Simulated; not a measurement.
# ClNa, a composed functional: a self-consistent calculation at fixed positions

Program: an electronic-structure code (development build), plane waves with its own PAW datasets. The cell is a known structure type with other elements put in, then strained and with its atoms displaced. It was generated, and needn't be a real material.

## Input

Lengths are in Å, energies in eV and positions fractional. Keys for the starting density, mixing and convergence are left out.

```yaml
crystal:
  lattice:
    - [0.012763, 2.726758, 2.60353]
    - [2.545597, 0.046061, 2.570232]
    - [2.604534, 2.752397, -0.012876]
  atoms:
    - { symbol: Cl, position: [0.497486, 0.535483, 0.383908] }
    - { symbol: Na, position: [0.982468, 0.96959, 0.959878] }
kpoints:
  mp_grid: { grid: [6, 6, 6], shift: [0.5, 0.5, 0.0] }
magnetization:
  spin_polarized: false
scf:
  occupations: { method: fermi_dirac }
  lower_state_search: "off"
hamiltonian:
  pseudopotentials: { kind: paw }
  xc: { exchange: r2scan, correlation: pbe }
basis:
  ecutwfc: 500
```

## Result

- Free energy: -2576.2195 eV per cell, -1288.1098 eV per atom (its zero depends on the PAW datasets)
- Energy extrapolated to zero smearing: -2576.2195 eV per cell
- Valence electrons: 16
- k-points at the start of the run: 108
- Spin: not polarised

Electrons near each atom are the smooth valence density's integral over a sphere (radii in Å: Cl 1.28, Na 1.40). The spheres may overlap, only waves up to 11 Å⁻¹ are summed, and the values aren't ionic charges.

| Atom | Electrons |
|---|---|
| Cl 1 | 6.37 |
| Na 2 | 8.51 |

Long-wave Fourier components of the smooth valence density, as its integral over the cell times exp(-iG·r), in electrons:

| h k l | d, Å | Re | Im |
|---|---|---|---|
| 0 0 1 | 3.068 | 3.77 | -0.81 |
| 1 1 1 | 3.045 | 2.53 | 1.70 |
| 1 0 0 | 3.029 | 3.02 | 0.68 |
| 0 1 0 | 2.976 | 3.08 | 2.06 |
| 1 0 1 | 2.716 | 8.23 | 4.34 |
| 1 1 0 | 2.593 | 8.71 | 1.27 |
| 0 1 1 | 2.568 | 8.02 | 4.00 |
| 1 1 2 | 1.892 | 3.88 | 4.73 |
| 2 1 1 | 1.883 | 4.94 | 3.68 |
| 0 1 -1 | 1.868 | 5.64 | -1.16 |
| 1 0 -1 | 1.841 | 5.67 | -1.34 |
| 1 -1 0 | 1.841 | 5.92 | -0.17 |
| 1 2 1 | 1.808 | 4.46 | 3.58 |
| 2 1 2 | 1.635 | 2.57 | 3.08 |

This state isn't known to be the ground state.
